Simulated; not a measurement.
# Sm2Ir5Si9, a composed functional: a self-consistent calculation at fixed positions

Program: an electronic-structure code (development build), plane waves with its own PAW datasets. The cell is a known structure type with other elements put in, at an estimated volume. It was generated, and needn't be a real material.

## Input

Lengths are in Å, energies in eV and positions fractional. Keys for the starting density, mixing and convergence are left out.

```yaml
crystal:
  lattice:
    - [0.0, 6.01350587, 0.0]
    - [6.01350587, 0.0, 0.0]
    - [3.00675244, 3.00675244, -6.59553604]
  atoms:
    - { symbol: Sm, position: [0.5, 0.0, 0.0] }
    - { symbol: Sm, position: [0.0, 0.5, 0.0] }
    - { symbol: Ir, position: [0.1797, 0.1797, 0.6406] }
    - { symbol: Ir, position: [0.8203, 0.8203, 0.3594] }
    - { symbol: Ir, position: [0.75, 0.25, 0.5] }
    - { symbol: Ir, position: [0.25, 0.75, 0.5] }
    - { symbol: Ir, position: [0.5, 0.5, 0.0] }
    - { symbol: Si, position: [0.4404, 0.4404, 0.6999] }
    - { symbol: Si, position: [0.4404, 0.8597, 0.6999] }
    - { symbol: Si, position: [0.8597, 0.8597, 0.6999] }
    - { symbol: Si, position: [0.8597, 0.4404, 0.6999] }
    - { symbol: Si, position: [0.5596, 0.1403, 0.3001] }
    - { symbol: Si, position: [0.5596, 0.5596, 0.3001] }
    - { symbol: Si, position: [0.1403, 0.5596, 0.3001] }
    - { symbol: Si, position: [0.1403, 0.1403, 0.3001] }
    - { symbol: Si, position: [0.0, 0.0, 0.0] }
kpoints:
  mp_grid: { grid: [4, 4, 3], shift: [0.5, 0.5, 0.0] }
magnetization:
  spin_polarized: false
scf:
  occupations: { method: fermi_dirac }
  lower_state_search: "off"
hamiltonian:
  pseudopotentials: { kind: paw }
  xc:
    exchange: { pbe: { weight: 1.0, kappa: 0.736, mu: 0.1197 } }
    correlation: pbe
basis:
  ecutwfc: 420
```

## Result

- Free energy: -80704.4414 eV per cell, -5044.0276 eV per atom (its zero depends on the PAW datasets)
- Energy extrapolated to zero smearing: -80703.7205 eV per cell
- Valence electrons: 153
- k-points at the start of the run: 16
- Spin: not polarised

Electrons near each atom are the smooth valence density's integral over a sphere (radii in Å: Sm 1.40, Ir 1.40, Si 1.40). The spheres may overlap, only waves up to 11 Å⁻¹ are summed, and the values aren't ionic charges.

| Atom | Electrons |
|---|---|
| Sm 1 | 13.98 |
| Sm 2 | 13.98 |
| Ir 3 | 16.23 |
| Ir 4 | 16.23 |
| Ir 5 | 16.36 |
| Ir 6 | 16.36 |
| Ir 7 | 16.12 |
| Si 8 | 3.74 |
| Si 9 | 3.74 |
| Si 10 | 3.74 |
| Si 11 | 3.74 |
| Si 12 | 3.74 |
| Si 13 | 3.74 |
| Si 14 | 3.74 |
| Si 15 | 3.74 |
| Si 16 | 3.54 |

Long-wave Fourier components of the smooth valence density, as its integral over the cell times exp(-iG·r), in electrons:

| h k l | d, Å | Re | Im |
|---|---|---|---|
| 0 0 1 | 6.596 | -11.0 | 0.00 |
| 0 1 1 | 5.472 | -2.57 | 0.00 |
| 1 0 1 | 5.472 | -2.57 | 0.00 |
| 0 1 0 | 5.472 | -2.57 | 0.00 |
| 1 0 0 | 5.472 | -2.57 | 0.00 |
| 1 1 1 | 4.252 | -6.85 | 0.00 |
| 1 -1 0 | 4.252 | -6.84 | 0.00 |
| 1 -1 1 | 3.574 | 1.14 | 0.00 |
| 1 1 0 | 3.574 | 1.15 | 0.00 |
| 1 1 2 | 3.574 | 1.14 | 0.00 |
| 1 -1 -1 | 3.574 | 1.14 | 0.00 |
| 0 1 -1 | 3.549 | -29.3 | 0.00 |
| 1 0 2 | 3.549 | -29.3 | 0.00 |
| 1 0 -1 | 3.549 | -29.3 | 0.00 |

This state isn't known to be the ground state.
